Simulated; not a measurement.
# Ta2Eu2O8, a composed functional: a self-consistent calculation at fixed positions

Program: an electronic-structure code (development build), plane waves with its own PAW datasets. The cell is a slab in vacuum. It was generated, and needn't be a real material.

## Input

Lengths are in Å, energies in eV and positions fractional. Keys for the starting density, mixing and convergence are left out.

```yaml
crystal:
  lattice:
    - [7.782161, 0.0, 0.0]
    - [-0.42444, 5.501353, 0.0]
    - [0.0, 0.0, 13.928637]
  atoms:
    - { symbol: Ta, position: [0.250035, 0.272279, 0.025351] }
    - { symbol: Ta, position: [0.479086, 0.791055, 0.130408] }
    - { symbol: Eu, position: [0.735827, 0.236233, 0.003563] }
    - { symbol: Eu, position: [0.991402, 0.777261, 0.149166] }
    - { symbol: O, position: [0.98137, 0.553605, 0.268733] }
    - { symbol: O, position: [0.206272, 0.031446, 0.136941] }
    - { symbol: O, position: [0.275192, 0.557026, 0.170994] }
    - { symbol: O, position: [0.530656, 0.996355, 0.023276] }
    - { symbol: O, position: [0.818143, 0.118184, 0.173379] }
    - { symbol: O, position: [0.018876, 0.414986, 0.03191] }
    - { symbol: O, position: [0.476681, 0.971921, 0.268307] }
    - { symbol: O, position: [0.72595, 0.617482, 0.130266] }
kpoints:
  mp_grid: { grid: [3, 3, 1], shift: [0.5, 0.0, 0.0] }
magnetization:
  spin_polarized: false
scf:
  occupations: { method: fermi_dirac, width: 0.1434 }
  lower_state_search: "off"
hamiltonian:
  pseudopotentials: { kind: paw }
  xc: { exchange: { pbe: 0.58, rpbe: 0.42 }, correlation: pbe }
basis:
  ecutwfc: 420
```

## Result

- Free energy: -41946.1141 eV per cell, -3495.5095 eV per atom (its zero depends on the PAW datasets)
- Energy extrapolated to zero smearing: -41944.7316 eV per cell
- Valence electrons: 108
- k-points at the start of the run: 5
- Spin: not polarised

Electrons near each atom are the smooth valence density's integral over a sphere (radii in Å: Ta 1.40, Eu 1.40, O 0.95). The spheres may overlap, only waves up to 11 Å⁻¹ are summed, and the values aren't ionic charges.

| Atom | Electrons |
|---|---|
| Ta 1 | 10.88 |
| Ta 2 | 11.15 |
| Eu 3 | 14.87 |
| Eu 4 | 14.96 |
| O 5 | 5.35 |
| O 6 | 5.60 |
| O 7 | 5.49 |
| O 8 | 5.80 |
| O 9 | 5.35 |
| O 10 | 5.59 |
| O 11 | 5.31 |
| O 12 | 5.54 |

Long-wave Fourier components of the smooth valence density, as its integral over the cell times exp(-iG·r), in electrons:

| h k l | d, Å | Re | Im |
|---|---|---|---|
| 0 0 1 | 13.929 | 70.3 | -58.2 |
| 1 0 0 | 7.759 | 4.80 | 3.02 |
| 0 0 2 | 6.964 | 11.9 | -51.4 |
| 1 0 1 | 6.778 | -1.03 | -2.35 |
| 1 0 -1 | 6.778 | 3.24 | 9.84 |
| 0 1 0 | 5.501 | 5.76 | 0.44 |
| 1 0 2 | 5.183 | -8.67 | -0.49 |
| 1 0 -2 | 5.183 | -2.70 | 10.6 |
| 0 1 1 | 5.117 | 21.6 | -14.2 |
| 0 1 -1 | 5.117 | -14.2 | -6.87 |
| 1 -1 0 | 4.660 | -20.2 | 1.85 |
| 0 0 3 | 4.643 | -4.41 | -15.7 |
| 1 -1 1 | 4.419 | -11.2 | 11.9 |
| 1 -1 -1 | 4.419 | -7.59 | -4.54 |

This state isn't known to be the ground state.
